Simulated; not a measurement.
# Cr4O6, LDA: a self-consistent calculation at fixed positions

Program: an electronic-structure code (development build), plane waves with its own PAW datasets. The cell is a slab in vacuum. It was generated, and needn't be a real material.

## Input

Lengths are in Å, energies in eV and positions fractional. Keys for the starting density, mixing and convergence are left out.

```yaml
crystal:
  lattice:
    - [5.044706, 0.0, 0.0]
    - [-2.389656, 4.92342, 0.0]
    - [0.0, 0.0, 19.135374]
  atoms:
    - { symbol: Cr, position: [0.305842, 0.095738, 0.037451] }
    - { symbol: Cr, position: [0.021443, 0.545192, 0.075967] }
    - { symbol: Cr, position: [0.331705, 0.176679, 0.187079] }
    - { symbol: Cr, position: [0.619594, 0.712858, 0.144623] }
    - { symbol: O, position: [0.903332, 0.007957, 0.209075] }
    - { symbol: O, position: [0.85843, 0.829573, 0.049459] }
    - { symbol: O, position: [0.346663, 0.901459, 0.123131] }
    - { symbol: O, position: [0.741546, 0.261539, 0.009298] }
    - { symbol: O, position: [0.775049, 0.448409, 0.161715] }
    - { symbol: O, position: [0.259084, 0.362081, 0.097452] }
kpoints:
  mp_grid: { grid: [4, 4, 1], shift: [0.5, 0.0, 0.0] }
magnetization:
  spin_polarized: false
scf:
  occupations: { method: fermi_dirac, width: 0.0149 }
  lower_state_search: "off"
hamiltonian:
  pseudopotentials: { kind: paw }
  xc: lda
basis:
  ecutwfc: 420
```

## Result

- Free energy: -16613.7698 eV per cell, -1661.3770 eV per atom (its zero depends on the PAW datasets)
- Energy extrapolated to zero smearing: -16613.7582 eV per cell
- Valence electrons: 92
- k-points at the start of the run: 8
- Spin: not polarised

Electrons near each atom are the smooth valence density's integral over a sphere (radii in Å: Cr 1.40, O 0.95). The spheres may overlap, only waves up to 11 Å⁻¹ are summed, and the values aren't ionic charges.

| Atom | Electrons |
|---|---|
| Cr 1 | 13.41 |
| Cr 2 | 13.67 |
| Cr 3 | 13.35 |
| Cr 4 | 13.47 |
| O 5 | 5.45 |
| O 6 | 5.47 |
| O 7 | 5.61 |
| O 8 | 5.43 |
| O 9 | 5.54 |
| O 10 | 5.63 |

Long-wave Fourier components of the smooth valence density, as its integral over the cell times exp(-iG·r), in electrons:

| h k l | d, Å | Re | Im |
|---|---|---|---|
| 0 0 1 | 19.135 | 64.9 | -53.8 |
| 0 0 2 | 9.568 | 11.9 | -62.7 |
| 0 0 3 | 6.378 | -17.8 | -32.4 |
| 0 1 0 | 4.923 | 4.27 | -6.00 |
| 0 0 4 | 4.784 | -10.4 | -4.33 |
| 0 1 1 | 4.768 | -0.67 | -6.01 |
| 0 1 -1 | 4.768 | 2.20 | -1.04 |
| 1 0 0 | 4.538 | -1.33 | -5.70 |
| 1 -1 0 | 4.440 | 8.27 | -17.2 |
| 1 0 1 | 4.416 | -2.10 | -1.53 |
| 1 0 -1 | 4.416 | 4.14 | -8.54 |
| 0 1 2 | 4.378 | 0.18 | 1.60 |
| 0 1 -2 | 4.378 | -5.34 | -4.09 |
| 1 -1 1 | 4.325 | -7.07 | -24.5 |

This state isn't known to be the ground state.
